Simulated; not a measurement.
# Sr2Au2Bi2, a composed functional: a self-consistent calculation at fixed positions

Program: an electronic-structure code (development build), plane waves with its own PAW datasets. The cell is strained, with displaced atoms. It was generated, and needn't be a real material.

## Input

Lengths are in Å, energies in eV and positions fractional. Keys for the starting density, mixing and convergence are left out.

```yaml
crystal:
  lattice:
    - [2.253348, 4.042969, 0.091495]
    - [-2.348017, 4.097627, 0.030883]
    - [0.109683, 0.127857, 8.776207]
  atoms:
    - { symbol: Sr, position: [0.346096, 0.329992, 0.252028] }
    - { symbol: Sr, position: [0.664903, 0.672906, 0.746672] }
    - { symbol: Au, position: [0.005356, 0.99357, 0.002307] }
    - { symbol: Au, position: [0.003722, 0.004124, 0.498745] }
    - { symbol: Bi, position: [0.332799, 0.325103, 0.750537] }
    - { symbol: Bi, position: [0.658527, 0.669309, 0.246723] }
kpoints:
  mp_grid: { grid: [3, 3, 1], shift: [0, 0, 0] }
magnetization:
  spin_polarized: false
scf:
  occupations: { method: fermi_dirac }
hamiltonian:
  pseudopotentials: { kind: paw }
  xc: { preset: r2scan0, exx: 0.289 }
basis:
  ecutwfc: 500
```

## Result

The hybrid ran on the mesh above. Its free energy and density were then corrected to a 5×5×2 mesh, by adding the change that an r2SCAN run showed between the two meshes.

- Free energy: -58242.7265 eV per cell, -9707.1211 eV per atom (its zero depends on the PAW datasets)
- Valence electrons: 88
- k-points at the start of the run: 5
- Spin: not polarised

Electrons near each atom are the smooth valence density's integral over a sphere (radii in Å: Sr 1.40, Au 1.40, Bi 1.40). The spheres may overlap, only waves up to 11 Å⁻¹ are summed, and the values aren't ionic charges.

| Atom | Electrons |
|---|---|
| Sr 1 | 8.37 |
| Sr 2 | 8.37 |
| Au 3 | 17.72 |
| Au 4 | 17.74 |
| Bi 5 | 13.13 |
| Bi 6 | 13.13 |

Long-wave Fourier components of the smooth valence density, as the integral over the cell of the density times exp(-iG·r), in electrons:

| h k l | d, Å | Re | Im |
|---|---|---|---|
| 0 0 1 | 8.771 | 0.03 | -0.40 |
| 0 0 2 | 4.386 | -4.97 | -0.68 |
| 1 1 0 | 4.068 | 12.6 | -0.81 |
| 0 1 0 | 4.046 | 13.5 | 0.09 |
| 1 0 0 | 3.963 | 11.6 | -0.88 |
| 1 1 1 | 3.733 | -6.63 | -0.83 |
| 0 1 -1 | 3.685 | -7.03 | 0.93 |
| 1 0 1 | 3.663 | 6.80 | 0.42 |
| 0 1 1 | 3.663 | 6.93 | 1.09 |
| 1 1 -1 | 3.649 | 6.55 | 2.13 |
| 1 0 -1 | 3.562 | -6.74 | -0.50 |
| 1 1 2 | 3.028 | 35.8 | -0.34 |
| 1 0 2 | 2.996 | 37.2 | -0.59 |
| 0 1 -2 | 2.986 | 34.6 | 0.25 |

This state isn't known to be the ground state.
